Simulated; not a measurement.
# PbCrO3, HSE06: a self-consistent calculation at fixed positions

Program: an electronic-structure code (development build), plane waves with its own PAW datasets. The cell is a known structure type with other elements put in, then strained and with its atoms displaced. It was generated, and needn't be a real material.

## Input

Lengths are in Å, energies in eV and positions fractional. Keys for the starting density, mixing and convergence are left out.

```yaml
crystal:
  lattice:
    - [3.843631, 0.053059, 0.042664]
    - [0.053059, 4.097504, 0.004015]
    - [0.044637, 0.004201, 4.070009]
  atoms:
    - { symbol: Pb, position: [0.946272, 0.021646, 0.005529], spin: 0.0 }
    - { symbol: Cr, position: [0.485037, 0.508883, 0.512651], spin: 3.0 }
    - { symbol: O, position: [0.512314, 0.484309, 0.110621], spin: 0.0 }
    - { symbol: O, position: [0.498589, 0.02324, 0.604882], spin: 0.0 }
    - { symbol: O, position: [0.97711, 0.501136, 0.591522], spin: 0.0 }
kpoints:
  mp_grid: { grid: [5, 5, 5], shift: [0, 0, 0] }
magnetization:
  spin_polarized: true
scf:
  occupations: { method: fermi_dirac }
hamiltonian:
  pseudopotentials: { kind: paw }
  xc: hse06
basis:
  ecutwfc: 420
```

## Result

- Free energy: -16987.7519 eV per cell, -3397.5504 eV per atom (its zero depends on the PAW datasets)
- Energy extrapolated to zero smearing: -16987.7517 eV per cell
- Valence electrons: 46
- k-points at the start of the run: 63
- Spin: collinear
- Total spin moment of the cell: about 2.0 μB

Electrons near each atom are the smooth valence density's integral over a sphere (radii in Å: Pb 1.40, Cr 1.40, O 0.95). The spheres may overlap, only waves up to 11 Å⁻¹ are summed, and the values aren't ionic charges. The spin moments are the program's own, from other spheres that don't overlap.

| Atom | Electrons | Spin moment, μB |
|---|---|---|
| Pb 1 | 11.79 | 0.00 |
| Cr 2 | 14.47 | 1.53 |
| O 3 | 5.77 | -0.05 |
| O 4 | 5.66 | 0.00 |
| O 5 | 5.70 | -0.02 |

Long-wave Fourier components of the smooth valence density, as its integral over the cell times exp(-iG·r), in electrons:

| h k l | d, Å | Re | Im |
|---|---|---|---|
| 0 1 0 | 4.096 | -6.38 | -1.93 |
| 0 0 1 | 4.069 | -5.78 | 3.17 |
| 1 0 0 | 3.842 | -6.85 | 3.11 |
| 0 1 1 | 2.889 | 12.9 | 0.85 |
| 0 1 -1 | 2.885 | 12.9 | -3.42 |
| 1 1 0 | 2.840 | 11.4 | 1.84 |
| 1 0 1 | 2.825 | 11.9 | 4.40 |
| 1 -1 0 | 2.766 | 10.4 | 2.31 |
| 1 0 -1 | 2.763 | 11.6 | 1.30 |
| 1 1 1 | 2.348 | 6.64 | -5.37 |
| 1 1 -1 | 2.310 | 6.40 | 7.03 |
| 1 -1 1 | 2.303 | 6.18 | -4.32 |
| 1 -1 -1 | 2.272 | 5.55 | 7.69 |
| 0 2 0 | 2.048 | 20.1 | -2.28 |

This state isn't known to be the ground state. A hybrid can settle in a wrong state on a partly filled d or f shell, so these values are doubtful.
